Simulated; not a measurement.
# Te2, r2SCAN: a self-consistent calculation at fixed positions

Program: an electronic-structure code (development build), plane waves with its own PAW datasets. The system is an isolated atom, molecule or cluster in a periodic box.

## Input

Lengths are in Å, energies in eV and positions fractional. Keys for the starting density, mixing and convergence are left out.

```yaml
crystal:
  lattice:
    - [11.96813, 0.0, 0.0]
    - [0.0, 12.156506, 0.0]
    - [0.0, 0.0, 12.102893]
  atoms:
    - { symbol: Te, position: [0.482709, 0.352657, 0.684952] }
    - { symbol: Te, position: [0.737932, 0.265847, 0.782791] }
kpoints:
  mp_grid: { grid: [1, 1, 1], shift: [0.0, 0.0, 0.0] }
magnetization:
  spin_polarized: false
scf:
  occupations: { method: fermi_dirac }
  lower_state_search: "off"
hamiltonian:
  pseudopotentials: { kind: paw }
  xc: r2scan
basis:
  ecutwfc: 500
```

## Result

- Free energy: -13985.7163 eV per cell, -6992.8581 eV per atom (its zero depends on the PAW datasets)
- Energy extrapolated to zero smearing: -13985.5743 eV per cell
- Valence electrons: 32
- k-points at the start of the run: 1
- Spin: not polarised

Electrons near each atom are the smooth valence density's integral over a sphere (radii in Å: Te 1.40). The spheres may overlap, only waves up to 11 Å⁻¹ are summed, and the values aren't ionic charges.

| Atom | Electrons |
|---|---|
| Te 1 | 13.78 |
| Te 2 | 13.78 |

Long-wave Fourier components of the smooth valence density, as its integral over the cell times exp(-iG·r), in electrons:

| h k l | d, Å | Re | Im |
|---|---|---|---|
| 0 1 0 | 12.156 | -10.8 | -27.5 |
| 0 0 1 | 12.103 | -2.96 | 29.1 |
| 1 0 0 | 11.968 | -16.5 | 13.7 |
| 0 1 1 | 8.577 | 28.4 | -7.88 |
| 0 1 -1 | 8.577 | -22.0 | 11.3 |
| 1 1 0 | 8.529 | 22.3 | 12.3 |
| 1 -1 0 | 8.529 | -4.48 | -13.5 |
| 1 0 1 | 8.510 | -7.41 | -11.0 |
| 1 0 -1 | 8.510 | 18.5 | 18.2 |
| 1 1 1 | 6.971 | -10.9 | 15.7 |
| 1 1 -1 | 6.971 | 10.8 | -25.4 |
| 1 -1 1 | 6.971 | 5.37 | -1.20 |
| 1 -1 -1 | 6.971 | -18.7 | 8.38 |
| 0 2 0 | 6.078 | -17.2 | 15.8 |

This state isn't known to be the ground state.
